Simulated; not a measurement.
# TlCs2F6B, PBE: a self-consistent calculation at fixed positions

Program: an electronic-structure code (development build), plane waves with its own PAW datasets. The cell is a known structure type with other elements put in, then strained and with its atoms displaced. It was generated, and needn't be a real material.

## Input

Lengths are in Å, energies in eV and positions fractional. Keys for the starting density, mixing and convergence are left out.

```yaml
crystal:
  lattice:
    - [-0.143734, 4.508612, 4.63378]
    - [4.580603, -0.022599, 4.512645]
    - [4.684675, 4.491549, -0.126671]
  atoms:
    - { symbol: Tl, position: [0.502097, 0.526216, 0.515262] }
    - { symbol: Cs, position: [0.221446, 0.250527, 0.273896] }
    - { symbol: Cs, position: [0.782887, 0.745762, 0.76934] }
    - { symbol: F, position: [0.726793, 0.237951, 0.230356] }
    - { symbol: F, position: [0.212371, 0.797439, 0.217504] }
    - { symbol: F, position: [0.236631, 0.794513, 0.762379] }
    - { symbol: F, position: [0.810085, 0.169413, 0.760457] }
    - { symbol: F, position: [0.224005, 0.211768, 0.786948] }
    - { symbol: F, position: [0.763904, 0.809472, 0.191328] }
    - { symbol: B, position: [0.000427, 0.998313, 0.014673] }
kpoints:
  mp_grid: { grid: [4, 4, 4], shift: [0.5, 0.0, 0.5] }
magnetization:
  spin_polarized: false
scf:
  occupations: { method: fermi_dirac, width: 0.0239 }
  lower_state_search: "off"
hamiltonian:
  pseudopotentials: { kind: paw }
  xc: pbe
basis:
  ecutwfc: 420
```

## Result

- Free energy: -27793.9587 eV per cell, -2779.3959 eV per atom (its zero depends on the PAW datasets)
- Energy extrapolated to zero smearing: -27793.9587 eV per cell
- Valence electrons: 76
- k-points at the start of the run: 32
- Spin: not polarised

Electrons near each atom are the smooth valence density's integral over a sphere (radii in Å: Tl 1.40, Cs 1.40, F 0.96, B 1.15). The spheres may overlap, only waves up to 11 Å⁻¹ are summed, and the values aren't ionic charges.

| Atom | Electrons |
|---|---|
| Tl 1 | 11.16 |
| Cs 2 | 6.70 |
| Cs 3 | 6.70 |
| F 4 | 6.59 |
| F 5 | 6.60 |
| F 6 | 6.62 |
| F 7 | 6.61 |
| F 8 | 6.59 |
| F 9 | 6.61 |
| B 10 | 1.81 |

Long-wave Fourier components of the smooth valence density, as its integral over the cell times exp(-iG·r), in electrons:

| h k l | d, Å | Re | Im |
|---|---|---|---|
| 1 0 0 | 5.433 | -0.78 | -0.13 |
| 0 0 1 | 5.407 | -1.48 | 1.31 |
| 0 1 0 | 5.253 | 3.08 | 1.66 |
| 1 1 1 | 5.219 | -3.56 | 3.12 |
| 0 1 1 | 4.699 | 12.8 | 1.89 |
| 1 1 0 | 4.632 | 14.1 | -0.75 |
| 1 0 1 | 4.511 | 14.2 | 3.48 |
| 1 0 -1 | 3.390 | 5.24 | -0.73 |
| 1 -1 0 | 3.269 | 6.94 | 1.19 |
| 1 1 2 | 3.240 | 4.27 | -6.05 |
| 0 1 -1 | 3.234 | 7.59 | 0.09 |
| 2 1 1 | 3.229 | 3.54 | -2.74 |
| 1 2 1 | 3.215 | 4.52 | -0.93 |
| 1 -1 -1 | 2.868 | -2.48 | -3.52 |

This state isn't known to be the ground state.
